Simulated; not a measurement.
# Ge2Fe8Yb3, LDA: a self-consistent calculation at fixed positions

Program: an electronic-structure code (development build), plane waves with its own PAW datasets. The system is an isolated atom, molecule or cluster in a periodic box.

## Input

Lengths are in Å, energies in eV and positions fractional. Keys for the starting density, mixing and convergence are left out.

```yaml
crystal:
  lattice:
    - [17.181555, 0.0, 0.0]
    - [0.0, 17.301501, 0.0]
    - [0.0, 0.0, 18.515346]
  atoms:
    - { symbol: Ge, position: [0.554587017, 0.513221182, 0.501295704] }
    - { symbol: Fe, position: [0.510600354, 0.380189681, 0.451468049] }
    - { symbol: Yb, position: [0.645074768, 0.383453275, 0.574475102] }
    - { symbol: Yb, position: [0.395032747, 0.516952136, 0.43434217] }
    - { symbol: Yb, position: [0.577890654, 0.655178428, 0.445002054] }
    - { symbol: Fe, position: [0.527873643, 0.344821572, 0.322215462] }
    - { symbol: Fe, position: [0.56233464, 0.478428385, 0.369480023] }
    - { symbol: Fe, position: [0.459083059, 0.433984562, 0.57730457] }
    - { symbol: Fe, position: [0.639213886, 0.573884025, 0.578771283] }
    - { symbol: Fe, position: [0.652771205, 0.370528696, 0.410706186] }
    - { symbol: Ge, position: [0.347228795, 0.586305525, 0.571461338] }
    - { symbol: Fe, position: [0.488013887, 0.587411906, 0.585270172] }
    - { symbol: Fe, position: [0.567918704, 0.646781664, 0.677784538] }
kpoints:
  mp_grid: { grid: [1, 1, 1], shift: [0.0, 0.0, 0.0] }
magnetization:
  spin_polarized: false
scf:
  occupations: { method: fermi_dirac }
  lower_state_search: "off"
hamiltonian:
  pseudopotentials: { kind: paw }
  xc: lda
basis:
  ecutwfc: 420
```

## Result

- Free energy: -84438.3635 eV per cell, -6495.2587 eV per atom (its zero depends on the PAW datasets)
- Energy extrapolated to zero smearing: -84437.3356 eV per cell
- Valence electrons: 228
- k-points at the start of the run: 1
- Spin: not polarised

Electrons near each atom are the smooth valence density's integral over a sphere (radii in Å: Ge 1.40, Fe 1.40, Yb 1.40). The spheres may overlap, only waves up to 11 Å⁻¹ are summed, and the values aren't ionic charges.

| Atom | Electrons |
|---|---|
| Ge 1 | 13.32 |
| Fe 2 | 15.43 |
| Yb 3 | 21.98 |
| Yb 4 | 21.99 |
| Yb 5 | 22.03 |
| Fe 6 | 15.12 |
| Fe 7 | 15.37 |
| Fe 8 | 15.18 |
| Fe 9 | 15.38 |
| Fe 10 | 15.15 |
| Ge 11 | 12.64 |
| Fe 12 | 15.57 |
| Fe 13 | 15.10 |

Long-wave Fourier components of the smooth valence density, as its integral over the cell times exp(-iG·r), in electrons:

| h k l | d, Å | Re | Im |
|---|---|---|---|
| 0 0 1 | 18.515 | -186 | -2.36 |
| 0 1 0 | 17.302 | -179 | -1.41 |
| 1 0 0 | 17.182 | -186 | 44.8 |
| 0 1 1 | 12.641 | 121 | 0.28 |
| 0 1 -1 | 12.641 | 175 | -0.48 |
| 1 0 1 | 12.594 | 150 | -28.5 |
| 1 0 -1 | 12.594 | 150 | -39.7 |
| 1 1 0 | 12.191 | 157 | -28.1 |
| 1 -1 0 | 12.191 | 134 | -27.3 |
| 1 1 1 | 10.182 | -105 | 14.4 |
| 1 1 -1 | 10.182 | -156 | 30.6 |
| 1 -1 1 | 10.182 | -132 | 20.9 |
| 1 -1 -1 | 10.182 | -86.0 | 17.0 |
| 0 0 2 | 9.258 | 92.1 | 0.95 |

This state isn't known to be the ground state.
